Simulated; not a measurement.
# Er2Se5Cl, PBE: a self-consistent calculation at fixed positions

Program: an electronic-structure code (development build), plane waves with its own PAW datasets. The cell is a crystal's, with a point defect. It was generated, and needn't be a real material.

## Input

Lengths are in Å, energies in eV and positions fractional. Keys for the starting density, mixing and convergence are left out.

```yaml
crystal:
  lattice:
    - [3.944726, 0.030127, -0.020038]
    - [1.88335, -11.829091, -0.10137]
    - [0.020045, -0.030929, -4.153211]
  atoms:
    - { symbol: Er, position: [0.325538, 0.329768, 0.294936] }
    - { symbol: Er, position: [0.712592, 0.645316, 0.744415] }
    - { symbol: Se, position: [0.20043, 0.586405, 0.25858] }
    - { symbol: Cl, position: [0.786684, 0.420859, 0.72645] }
    - { symbol: Se, position: [0.900505, 0.141588, 0.220455] }
    - { symbol: Se, position: [0.08211, 0.857243, 0.775205] }
    - { symbol: Se, position: [0.415969, 0.159077, 0.749954] }
    - { symbol: Se, position: [0.579475, 0.850814, 0.265596] }
kpoints:
  mp_grid: { grid: [5, 2, 4], shift: [0.5, 0.0, 0.5] }
magnetization:
  spin_polarized: false
scf:
  occupations: { method: fermi_dirac }
  lower_state_search: "off"
hamiltonian:
  pseudopotentials: { kind: paw }
  xc: pbe
basis:
  ecutwfc: 420
```

## Result

- Free energy: -52606.0549 eV per cell, -6575.7569 eV per atom (its zero depends on the PAW datasets)
- Energy extrapolated to zero smearing: -52605.4657 eV per cell
- Valence electrons: 131
- k-points at the start of the run: 20
- Spin: not polarised

Electrons near each atom are the smooth valence density's integral over a sphere (radii in Å: Er 1.40, Se 1.40, Cl 1.28). The spheres may overlap, only waves up to 11 Å⁻¹ are summed, and the values aren't ionic charges.

| Atom | Electrons |
|---|---|
| Er 1 | 19.97 |
| Er 2 | 19.94 |
| Se 3 | 15.11 |
| Cl 4 | 6.27 |
| Se 5 | 14.79 |
| Se 6 | 14.72 |
| Se 7 | 14.86 |
| Se 8 | 14.73 |

Long-wave Fourier components of the smooth valence density, as its integral over the cell times exp(-iG·r), in electrons:

| h k l | d, Å | Re | Im |
|---|---|---|---|
| 0 1 0 | 11.842 | -5.29 | 2.59 |
| 0 2 0 | 5.921 | -21.6 | -9.71 |
| 0 0 1 | 4.153 | -3.75 | -7.34 |
| 0 3 0 | 3.947 | -13.9 | 17.8 |
| 0 1 1 | 3.938 | -11.5 | 6.04 |
| 1 0 0 | 3.900 | -7.38 | -5.31 |
| 0 1 -1 | 3.900 | 23.0 | -1.24 |
| 1 1 0 | 3.881 | -14.6 | 10.4 |
| 1 -1 0 | 3.550 | 19.0 | -1.41 |
| 1 2 0 | 3.507 | 25.1 | -3.68 |
| 0 2 1 | 3.425 | 14.5 | -5.19 |
| 0 2 -1 | 3.376 | -11.7 | -3.78 |
| 1 -2 0 | 3.054 | -4.71 | 5.67 |
| 1 3 0 | 3.009 | 4.26 | -1.99 |

This state isn't known to be the ground state.
